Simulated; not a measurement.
# Ni2Sn2F12, PBE +U: a self-consistent calculation at fixed positions

Program: an electronic-structure code (development build), plane waves with its own PAW datasets. The cell matches entry 1537436 of the Crystallography Open Database, at 0.964 times its volume per atom.

## Input

Lengths are in Å, energies in eV and positions fractional. Keys for the starting density, mixing and convergence are left out.

```yaml
crystal:
  lattice:
    - [2.5448426, 1.46926132, 4.53218092]
    - [-2.5448426, 1.46926132, 4.53218092]
    - [0.0, -5.87706503, 9.06436183]
  atoms:
    - { symbol: Ni, position: [0.5, 0.5, 0.25] }
    - { symbol: Ni, position: [0.5, 0.5, 0.75] }
    - { symbol: Sn, position: [0.0, 0.0, 0.0] }
    - { symbol: Sn, position: [0.0, 0.0, 0.5] }
    - { symbol: F, position: [0.421, 0.809, 0.0095] }
    - { symbol: F, position: [0.421, 0.809, 0.5095] }
    - { symbol: F, position: [0.019, 0.421, 0.4045] }
    - { symbol: F, position: [0.019, 0.421, 0.9045] }
    - { symbol: F, position: [0.809, 0.019, 0.2105] }
    - { symbol: F, position: [0.809, 0.019, 0.7105] }
    - { symbol: F, position: [0.579, 0.191, 0.4905] }
    - { symbol: F, position: [0.579, 0.191, 0.9905] }
    - { symbol: F, position: [0.981, 0.579, 0.0955] }
    - { symbol: F, position: [0.981, 0.579, 0.5955] }
    - { symbol: F, position: [0.191, 0.981, 0.2895] }
    - { symbol: F, position: [0.191, 0.981, 0.7895] }
kpoints:
  mp_grid: { grid: [4, 4, 2], shift: [0.0, 0.0, 0.5] }
magnetization:
  spin_polarized: true
scf:
  occupations: { method: fermi_dirac }
hamiltonian:
  pseudopotentials: { kind: paw }
  xc: pbe
  hubbard:
    projectors: all-electron-ortho-atomic
    sites: [{ species: Ni, l: d, u_eff: 6.35 }]
basis:
  ecutwfc: 420
```

## Result

- Free energy: -33424.2218 eV per cell, -2089.0139 eV per atom (its zero depends on the PAW datasets)
- Energy extrapolated to zero smearing: -33424.2218 eV per cell
- Valence electrons: 148
- k-points at the start of the run: 16
- Spin: collinear
- Total spin moment of the cell: about 4.0 μB

Electrons near each atom are the smooth valence density's integral over a sphere (radii in Å: Ni 1.38, Sn 1.40, F 0.96). The spheres may overlap, only waves up to 11 Å⁻¹ are summed, and the values aren't ionic charges. The spin moments are the program's own, from other spheres that don't overlap.

| Atom | Electrons | Spin moment, μB |
|---|---|---|
| Ni 1 | 16.45 | 1.85 |
| Ni 2 | 16.45 | 1.85 |
| Sn 3 | 13.22 | 0.00 |
| Sn 4 | 13.22 | 0.00 |
| F 5 | 6.73 | 0.01 |
| F 6 | 6.73 | 0.01 |
| F 7 | 6.73 | 0.01 |
| F 8 | 6.73 | 0.01 |
| F 9 | 6.73 | 0.01 |
| F 10 | 6.73 | 0.01 |
| F 11 | 6.73 | 0.01 |
| F 12 | 6.73 | 0.01 |
| F 13 | 6.73 | 0.01 |
| F 14 | 6.73 | 0.01 |
| F 15 | 6.73 | 0.01 |
| F 16 | 6.73 | 0.01 |

Long-wave Fourier components of the smooth valence density, as its integral over the cell times exp(-iG·r), in electrons:

| h k l | d, Å | Re | Im |
|---|---|---|---|
| 1 1 2 | 4.532 | -9.34 | 0.00 |
| 0 1 0 | 4.193 | 1.91 | 0.00 |
| 1 0 0 | 4.193 | 1.91 | 0.00 |
| 0 0 2 | 4.193 | 1.91 | 0.00 |
| 0 1 2 | 3.698 | 39.2 | 0.00 |
| 1 0 2 | 3.698 | 39.2 | 0.00 |
| 1 1 0 | 3.698 | 39.2 | 0.00 |
| 1 1 4 | 2.692 | 46.9 | 0.00 |
| 1 2 2 | 2.692 | 46.9 | 0.00 |
| 2 1 2 | 2.692 | 46.9 | 0.00 |
| 1 -1 0 | 2.545 | 12.2 | 0.00 |
| 0 1 -2 | 2.545 | 12.2 | 0.00 |
| 1 0 -2 | 2.545 | 12.2 | 0.00 |
| 1 2 4 | 2.314 | -19.4 | 0.00 |

This state isn't known to be the ground state.
